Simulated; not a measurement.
# Zr2O8Ge2, PBEsol: a self-consistent calculation at fixed positions

Program: an electronic-structure code (development build), plane waves with its own PAW datasets. The cell is strained, with displaced atoms. It was generated, and needn't be a real material.

## Input

Lengths are in Å, energies in eV and positions fractional. Keys for the starting density, mixing and convergence are left out.

```yaml
crystal:
  lattice:
    - [0.052005, 4.889048, 0.0411]
    - [4.870118, 0.052005, -0.025671]
    - [2.488891, 2.425972, -5.338401]
  atoms:
    - { symbol: Zr, position: [0.484653, 0.516662, 0.010582] }
    - { symbol: Zr, position: [0.229842, 0.767009, 0.503224] }
    - { symbol: O, position: [0.270088, 0.357894, 0.836335] }
    - { symbol: O, position: [0.079051, 0.136979, 0.354747] }
    - { symbol: O, position: [0.910598, 0.819153, 0.84109] }
    - { symbol: O, position: [0.551135, 0.501418, 0.349436] }
    - { symbol: O, position: [0.490557, 0.891978, 0.66713] }
    - { symbol: O, position: [0.661383, 0.092349, 0.164381] }
    - { symbol: O, position: [0.845148, 0.461505, 0.657564] }
    - { symbol: O, position: [0.182354, 0.751513, 0.166177] }
    - { symbol: Ge, position: [0.999287, 0.004897, 0.996653] }
    - { symbol: Ge, position: [0.766843, 0.27332, 0.478511] }
kpoints:
  mp_grid: { grid: [4, 4, 4], shift: [0.5, 0.5, 0.5] }
magnetization:
  spin_polarized: false
scf:
  occupations: { method: fermi_dirac, width: 0.0129 }
  lower_state_search: "off"
hamiltonian:
  pseudopotentials: { kind: paw }
  xc: pbesol
basis:
  ecutwfc: 420
```

## Result

- Free energy: -21261.2159 eV per cell, -1771.7680 eV per atom (its zero depends on the PAW datasets)
- Energy extrapolated to zero smearing: -21261.2159 eV per cell
- Valence electrons: 100
- k-points at the start of the run: 32
- Spin: not polarised

Electrons near each atom are the smooth valence density's integral over a sphere (radii in Å: Zr 1.40, O 0.95, Ge 1.40). The spheres may overlap, only waves up to 11 Å⁻¹ are summed, and the values aren't ionic charges.

| Atom | Electrons |
|---|---|
| Zr 1 | 10.15 |
| Zr 2 | 10.36 |
| O 3 | 5.73 |
| O 4 | 5.90 |
| O 5 | 5.80 |
| O 6 | 5.82 |
| O 7 | 5.71 |
| O 8 | 5.78 |
| O 9 | 5.74 |
| O 10 | 5.83 |
| Ge 11 | 14.79 |
| Ge 12 | 14.68 |

Long-wave Fourier components of the smooth valence density, as the integral over the cell of the density times exp(-iG·r), in electrons:

| h k l | d, Å | Re | Im |
|---|---|---|---|
| 0 0 1 | 5.345 | -0.87 | -1.26 |
| 1 0 0 | 4.474 | 5.82 | 2.82 |
| 0 1 1 | 4.449 | 2.48 | 3.51 |
| 1 0 1 | 4.417 | 3.25 | -4.05 |
| 0 1 0 | 4.413 | 2.91 | -1.33 |
| 1 1 1 | 3.487 | 0.11 | 0.04 |
| 1 -1 0 | 3.413 | 1.02 | -0.54 |
| 1 1 0 | 2.926 | 30.5 | -1.58 |
| 1 1 2 | 2.915 | 27.9 | 0.10 |
| 1 0 -1 | 2.903 | 4.87 | -8.71 |
| 1 -1 -1 | 2.902 | 27.4 | 1.58 |
| 0 1 2 | 2.890 | 10.9 | -7.92 |
| 0 1 -1 | 2.861 | 11.5 | 8.90 |
| 1 0 2 | 2.857 | 8.51 | 8.91 |

This state isn't known to be the ground state.
